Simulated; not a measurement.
# Sn4S, r2SCAN: a self-consistent calculation at fixed positions

Program: an electronic-structure code (development build), plane waves with its own PAW datasets. The cell is a known structure type with other elements put in, at an estimated volume. It was generated, and needn't be a real material.

## Input

Lengths are in Å, energies in eV and positions fractional. Keys for the starting density, mixing and convergence are left out.

```yaml
crystal:
  lattice:
    - [0.0, 4.767434, 0.0]
    - [4.767434, 0.0, 0.0]
    - [2.383717, 2.383717, -5.650873]
  atoms:
    - { symbol: Sn, position: [0.75, 0.25, 0.5] }
    - { symbol: Sn, position: [0.25, 0.75, 0.5] }
    - { symbol: Sn, position: [0.377, 0.377, 0.246] }
    - { symbol: Sn, position: [0.623, 0.623, 0.754] }
    - { symbol: S, position: [0.0, 0.0, 0.0] }
kpoints:
  mp_grid: { grid: [4, 4, 3], shift: [0.5, 0.5, 0.5] }
magnetization:
  spin_polarized: false
scf:
  occupations: { method: cold, width: 0.0792 }
  lower_state_search: "off"
hamiltonian:
  pseudopotentials: { kind: paw }
  xc: r2scan
basis:
  ecutwfc: 500
```

## Result

- Free energy: -25058.0373 eV per cell, -5011.6075 eV per atom (its zero depends on the PAW datasets)
- Energy extrapolated to zero smearing: -25058.0361 eV per cell
- Valence electrons: 62
- k-points at the start of the run: 16
- Spin: not polarised

Electrons near each atom are the smooth valence density's integral over a sphere (radii in Å: Sn 1.40, S 1.32). The spheres may overlap, only waves up to 11 Å⁻¹ are summed, and the values aren't ionic charges.

| Atom | Electrons |
|---|---|
| Sn 1 | 12.33 |
| Sn 2 | 12.33 |
| Sn 3 | 12.39 |
| Sn 4 | 12.39 |
| S 5 | 5.03 |

Long-wave Fourier components of the smooth valence density, as its integral over the cell times exp(-iG·r), in electrons:

| h k l | d, Å | Re | Im |
|---|---|---|---|
| 0 0 1 | 5.651 | -17.8 | 0.00 |
| 0 1 0 | 4.393 | -10.8 | 0.00 |
| 0 1 1 | 4.393 | -10.8 | 0.00 |
| 1 0 0 | 4.393 | -10.8 | 0.00 |
| 1 0 1 | 4.393 | -10.8 | 0.00 |
| 1 1 1 | 3.371 | 3.22 | 0.00 |
| 1 -1 0 | 3.371 | 3.19 | 0.00 |
| 0 1 2 | 2.956 | 13.6 | 0.00 |
| 0 1 -1 | 2.956 | 13.6 | 0.00 |
| 1 0 2 | 2.956 | 13.6 | 0.00 |
| 1 0 -1 | 2.956 | 13.6 | 0.00 |
| 1 1 0 | 2.895 | 18.6 | 0.00 |
| 1 1 2 | 2.895 | 18.6 | 0.00 |
| 1 -1 1 | 2.895 | 18.6 | 0.00 |

This state isn't known to be the ground state.
